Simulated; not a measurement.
# Cu8Ba2S6, a composed functional: a self-consistent calculation at fixed positions

Program: an electronic-structure code (development build), plane waves with its own PAW datasets. The cell is strained, with displaced atoms. It was generated, and needn't be a real material.

## Input

Lengths are in Å, energies in eV and positions fractional. Keys for the starting density, mixing and convergence are left out.

```yaml
crystal:
  lattice:
    - [4.009435, -0.00521, -0.003007]
    - [2.013616, -6.874556, 0.012347]
    - [0.007685, 0.020726, -10.285942]
  atoms:
    - { symbol: Cu, position: [0.04865, 0.784125, 0.474457] }
    - { symbol: Cu, position: [0.903009, 0.20605, 0.974613] }
    - { symbol: Cu, position: [0.889468, 0.239891, 0.506959] }
    - { symbol: Cu, position: [0.101375, 0.765597, 0.016733] }
    - { symbol: Ba, position: [0.232282, 0.51208, 0.753549] }
    - { symbol: Ba, position: [0.724952, 0.517335, 0.241082] }
    - { symbol: S, position: [0.047787, 0.878087, 0.246314] }
    - { symbol: S, position: [0.887675, 0.159742, 0.744935] }
    - { symbol: S, position: [0.681909, 0.673043, 0.542265] }
    - { symbol: S, position: [0.288904, 0.280898, 0.041544] }
    - { symbol: S, position: [0.31522, 0.281282, 0.456192] }
    - { symbol: S, position: [0.696427, 0.711699, 0.932779] }
    - { symbol: Cu, position: [0.488624, 0.991693, 0.63459] }
    - { symbol: Cu, position: [0.517312, 0.978435, 0.146365] }
    - { symbol: Cu, position: [0.514055, 0.978645, 0.375276] }
    - { symbol: Cu, position: [0.492245, 0.020547, 0.86556] }
kpoints:
  mp_grid: { grid: [5, 3, 2], shift: [0.0, 0.0, 0.0] }
magnetization:
  spin_polarized: false
scf:
  occupations: { method: cold, width: 0.0726 }
  lower_state_search: "off"
hamiltonian:
  pseudopotentials: { kind: paw }
  xc: { exchange: r2scan, correlation: pbe }
basis:
  ecutwfc: 500
```

## Result

- Free energy: -70417.9929 eV per cell, -4401.1246 eV per atom (its zero depends on the PAW datasets)
- Energy extrapolated to zero smearing: -70417.9929 eV per cell
- Valence electrons: 208
- k-points at the start of the run: 16
- Spin: not polarised

Electrons near each atom are the smooth valence density's integral over a sphere (radii in Å: Cu 1.40, Ba 1.40, S 1.32). The spheres may overlap, only waves up to 11 Å⁻¹ are summed, and the values aren't ionic charges.

| Atom | Electrons |
|---|---|
| Cu 1 | 18.89 |
| Cu 2 | 19.12 |
| Cu 3 | 19.08 |
| Cu 4 | 18.89 |
| Ba 5 | 7.43 |
| Ba 6 | 7.35 |
| S 7 | 5.54 |
| S 8 | 5.48 |
| S 9 | 5.70 |
| S 10 | 5.85 |
| S 11 | 5.92 |
| S 12 | 5.78 |
| Cu 13 | 18.45 |
| Cu 14 | 18.64 |
| Cu 15 | 18.72 |
| Cu 16 | 18.68 |

Long-wave Fourier components of the smooth valence density, as its integral over the cell times exp(-iG·r), in electrons:

| h k l | d, Å | Re | Im |
|---|---|---|---|
| 0 0 1 | 10.286 | -1.60 | -0.39 |
| 0 1 0 | 6.872 | 68.0 | 3.73 |
| 0 1 -1 | 5.725 | -14.2 | 0.79 |
| 0 1 1 | 5.703 | 14.9 | -2.12 |
| 0 0 2 | 5.143 | 50.6 | 6.64 |
| 0 1 -2 | 4.125 | 0.36 | -4.87 |
| 0 1 2 | 4.110 | 7.72 | 0.78 |
| 1 1 0 | 3.852 | -26.9 | 1.50 |
| 1 0 0 | 3.846 | -9.24 | 7.46 |
| 1 1 1 | 3.607 | 5.66 | 2.38 |
| 1 1 -1 | 3.607 | 3.57 | 2.47 |
| 1 0 1 | 3.606 | 2.82 | -6.51 |
| 1 0 -1 | 3.600 | -1.05 | -4.84 |
| 0 2 0 | 3.436 | -1.28 | 2.28 |

This state isn't known to be the ground state.
